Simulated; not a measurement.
# F6Ti2, r2SCAN: a self-consistent calculation at fixed positions

Program: an electronic-structure code (development build), plane waves with its own PAW datasets. The cell matches entry 1540115 of the Crystallography Open Database, at 1.037 times its volume per atom.

## Input

Lengths are in Å, energies in eV and positions fractional. Keys for the starting density, mixing and convergence are left out.

```yaml
crystal:
  lattice:
    - [2.75031178, 1.58789026, 4.60329246]
    - [-2.75031178, 1.58789026, 4.60329246]
    - [0.0, -3.17579065, 4.60329246]
  atoms:
    - { symbol: F, position: [0.8103, 0.6897, 0.25] }
    - { symbol: F, position: [0.25, 0.8103, 0.6897] }
    - { symbol: F, position: [0.6897, 0.25, 0.8103] }
    - { symbol: F, position: [0.1897, 0.3103, 0.75] }
    - { symbol: F, position: [0.75, 0.1897, 0.3103] }
    - { symbol: F, position: [0.3103, 0.75, 0.1897] }
    - { symbol: Ti, position: [0.0, 0.0, 0.0] }
    - { symbol: Ti, position: [0.5, 0.5, 0.5] }
kpoints:
  mp_grid: { grid: [4, 4, 4], shift: [0.5, 0.5, 0.5] }
magnetization:
  spin_polarized: true
scf:
  occupations: { method: fermi_dirac }
hamiltonian:
  pseudopotentials: { kind: paw }
  xc: r2scan
basis:
  ecutwfc: 500
```

## Result

- Free energy: -9879.0223 eV per cell, -1234.8778 eV per atom (its zero depends on the PAW datasets)
- Energy extrapolated to zero smearing: -9878.9908 eV per cell
- Valence electrons: 66
- k-points at the start of the run: 32 (the crystal's symmetry wasn't imposed)
- Spin: collinear
- Total spin moment of the cell: about 2.0 μB

Electrons near each atom are the smooth valence density's integral over a sphere (radii in Å: F 0.96, Ti 1.40). The spheres may overlap, only waves up to 11 Å⁻¹ are summed, and the values aren't ionic charges. The spin moments are the program's own, from other spheres that don't overlap.

| Atom | Electrons | Spin moment, μB |
|---|---|---|
| F 1 | 6.77 | 0.00 |
| F 2 | 6.77 | 0.00 |
| F 3 | 6.77 | 0.00 |
| F 4 | 6.77 | 0.00 |
| F 5 | 6.77 | 0.00 |
| F 6 | 6.77 | 0.00 |
| Ti 7 | 11.33 | 0.74 |
| Ti 8 | 11.33 | 0.74 |

Long-wave Fourier components of the smooth valence density, as its integral over the cell times exp(-iG·r), in electrons:

| h k l | d, Å | Re | Im |
|---|---|---|---|
| 0 0 1 | 4.503 | -0.04 | 0.00 |
| 0 1 0 | 4.503 | 0.04 | 0.00 |
| 1 0 1 | 3.921 | 27.3 | 0.00 |
| 0 1 1 | 3.921 | 27.3 | 0.00 |
| 1 1 0 | 3.921 | 27.3 | 0.00 |
| 1 1 2 | 2.796 | 4.51 | 0.00 |
| 2 1 1 | 2.796 | 4.49 | 0.00 |
| 1 2 1 | 2.796 | 4.51 | 0.00 |
| 1 0 -1 | 2.750 | 1.46 | 0.00 |
| 0 1 -1 | 2.750 | 1.51 | 0.00 |
| 1 -1 0 | 2.750 | 1.46 | 0.00 |
| 2 1 2 | 2.389 | -0.13 | 0.00 |
| 2 2 1 | 2.389 | 0.13 | 0.00 |
| 0 1 2 | 2.361 | 13.3 | 0.00 |

This state isn't known to be the ground state.
